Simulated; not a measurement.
# Cd2Ti2Sn6, PBE: a self-consistent calculation at fixed positions

Program: an electronic-structure code (development build), plane waves with its own PAW datasets. The cell is a known structure type with other elements put in, then strained and with its atoms displaced. It was generated, and needn't be a real material.

## Input

Lengths are in Å, energies in eV and positions fractional. Keys for the starting density, mixing and convergence are left out.

```yaml
crystal:
  lattice:
    - [6.466305, -0.108396, 0.088388]
    - [-3.327026, 5.85088, -0.166642]
    - [-3.183429, 1.85683, 6.013473]
  atoms:
    - { symbol: Cd, position: [0.381711, 0.671499, 0.0363] }
    - { symbol: Cd, position: [0.674955, 0.370977, 0.903577] }
    - { symbol: Ti, position: [0.121194, 0.831214, 0.461657] }
    - { symbol: Ti, position: [0.866231, 0.127371, 0.578491] }
    - { symbol: Sn, position: [0.58381, 0.778383, 0.793151] }
    - { symbol: Sn, position: [0.179873, 0.999833, 0.716898] }
    - { symbol: Sn, position: [0.957315, 0.425172, 0.740436] }
    - { symbol: Sn, position: [0.474197, 0.231448, 0.27855] }
    - { symbol: Sn, position: [0.730211, 0.917182, 0.294419] }
    - { symbol: Sn, position: [0.99317, 0.553089, 0.235601] }
kpoints:
  mp_grid: { grid: [4, 3, 3], shift: [0.5, 0.5, 0.5] }
magnetization:
  spin_polarized: false
scf:
  occupations: { method: fermi_dirac }
  lower_state_search: "off"
hamiltonian:
  pseudopotentials: { kind: paw }
  xc: pbe
basis:
  ecutwfc: 420
```

## Result

- Free energy: -57643.2501 eV per cell, -5764.3250 eV per atom (its zero depends on the PAW datasets)
- Energy extrapolated to zero smearing: -57643.1421 eV per cell
- Valence electrons: 148
- k-points at the start of the run: 18
- Spin: not polarised

Electrons near each atom are the smooth valence density's integral over a sphere (radii in Å: Cd 1.40, Ti 1.40, Sn 1.40). The spheres may overlap, only waves up to 11 Å⁻¹ are summed, and the values aren't ionic charges.

| Atom | Electrons |
|---|---|
| Cd 1 | 19.28 |
| Cd 2 | 19.07 |
| Ti 3 | 11.38 |
| Ti 4 | 11.64 |
| Sn 5 | 12.62 |
| Sn 6 | 12.72 |
| Sn 7 | 12.66 |
| Sn 8 | 12.30 |
| Sn 9 | 12.51 |
| Sn 10 | 12.39 |

Long-wave Fourier components of the smooth valence density, as its integral over the cell times exp(-iG·r), in electrons:

| h k l | d, Å | Re | Im |
|---|---|---|---|
| 0 0 1 | 6.093 | 8.40 | 8.65 |
| 0 1 0 | 5.588 | -4.42 | 8.55 |
| 1 -1 -1 | 5.394 | -5.62 | 6.06 |
| 1 0 0 | 5.329 | -1.79 | 12.7 |
| 1 -1 0 | 4.948 | -20.8 | -1.55 |
| 0 1 1 | 4.802 | -24.5 | 6.37 |
| 1 0 -1 | 4.750 | -26.1 | -4.86 |
| 0 1 -1 | 3.662 | -36.5 | 5.65 |
| 1 0 1 | 3.536 | -32.6 | 7.56 |
| 1 -1 -2 | 3.497 | -19.7 | 7.28 |
| 1 -2 -1 | 3.362 | 17.4 | -0.49 |
| 1 1 0 | 3.268 | 17.9 | -8.64 |
| 2 -1 -1 | 3.231 | 23.1 | -9.83 |
| 1 -1 1 | 3.143 | -6.55 | 6.17 |

This state isn't known to be the ground state.
